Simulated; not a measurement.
# Rb4Te2O10, r2SCAN: a self-consistent calculation at fixed positions

Program: an electronic-structure code (development build), plane waves with its own PAW datasets. The cell is a known structure type with other elements put in, then strained and with its atoms displaced. It was generated, and needn't be a real material.

## Input

Lengths are in Å, energies in eV and positions fractional. Keys for the starting density, mixing and convergence are left out.

```yaml
crystal:
  lattice:
    - [-0.165982, 6.201615, -0.078884]
    - [3.726838, -3.281777, 5.830913]
    - [4.002811, 3.062897, -5.957114]
  atoms:
    - { symbol: Rb, position: [0.396099, 0.693432, 0.975618] }
    - { symbol: Rb, position: [0.653679, 0.797997, 0.485305] }
    - { symbol: Rb, position: [0.636152, 0.293366, 0.975934] }
    - { symbol: Rb, position: [0.347683, 0.162108, 0.486179] }
    - { symbol: Te, position: [0.008954, 0.015076, 0.008261] }
    - { symbol: Te, position: [0.003635, 0.513557, 0.471855] }
    - { symbol: O, position: [0.215338, 0.017072, 0.148016] }
    - { symbol: O, position: [0.343252, 0.491409, 0.388306] }
    - { symbol: O, position: [0.768635, 0.995796, 0.882539] }
    - { symbol: O, position: [0.625767, 0.500049, 0.656414] }
    - { symbol: O, position: [0.735745, 0.804497, 0.139981] }
    - { symbol: O, position: [0.049326, 0.694086, 0.356225] }
    - { symbol: O, position: [0.269125, 0.267549, 0.898776] }
    - { symbol: O, position: [0.994899, 0.337714, 0.636362] }
    - { symbol: O, position: [0.1176, 0.762467, 0.760902] }
    - { symbol: O, position: [0.838482, 0.241698, 0.275169] }
kpoints:
  mp_grid: { grid: [4, 3, 3], shift: [0.5, 0.5, 0.0] }
magnetization:
  spin_polarized: false
scf:
  occupations: { method: fermi_dirac, width: 0.0235 }
  lower_state_search: "off"
hamiltonian:
  pseudopotentials: { kind: paw }
  xc: r2scan
basis:
  ecutwfc: 500
```

## Result

- Free energy: -32771.9516 eV per cell, -2048.2470 eV per atom (its zero depends on the PAW datasets)
- Energy extrapolated to zero smearing: -32771.9246 eV per cell
- Valence electrons: 128
- k-points at the start of the run: 18
- Spin: not polarised

Electrons near each atom are the smooth valence density's integral over a sphere (radii in Å: Rb 1.40, Te 1.40, O 0.95). The spheres may overlap, only waves up to 11 Å⁻¹ are summed, and the values aren't ionic charges.

| Atom | Electrons |
|---|---|
| Rb 1 | 7.57 |
| Rb 2 | 7.59 |
| Rb 3 | 7.54 |
| Rb 4 | 7.55 |
| Te 5 | 14.28 |
| Te 6 | 14.44 |
| O 7 | 5.56 |
| O 8 | 5.55 |
| O 9 | 5.57 |
| O 10 | 5.46 |
| O 11 | 5.50 |
| O 12 | 5.66 |
| O 13 | 5.45 |
| O 14 | 5.36 |
| O 15 | 5.56 |
| O 16 | 5.66 |

Long-wave Fourier components of the smooth valence density, as its integral over the cell times exp(-iG·r), in electrons:

| h k l | d, Å | Re | Im |
|---|---|---|---|
| 0 0 1 | 6.607 | 0.69 | -3.01 |
| 0 1 0 | 6.281 | -1.46 | -0.06 |
| 0 1 -1 | 5.849 | 31.2 | 0.48 |
| 1 -1 1 | 5.535 | 22.4 | 4.37 |
| 1 0 0 | 5.413 | 19.6 | -1.14 |
| 1 -1 0 | 4.966 | 7.04 | 1.64 |
| 1 0 1 | 4.701 | -3.98 | -2.44 |
| 0 1 1 | 3.855 | 33.5 | -5.97 |
| 1 0 -1 | 3.812 | -3.42 | 5.11 |
| 1 -1 2 | 3.765 | 2.17 | -3.35 |
| 1 -2 1 | 3.760 | -6.14 | -1.93 |
| 1 1 0 | 3.571 | 1.57 | 2.66 |
| 0 1 -2 | 3.559 | 0.95 | 3.41 |
| 0 2 -1 | 3.405 | 2.80 | 3.11 |

This state isn't known to be the ground state.
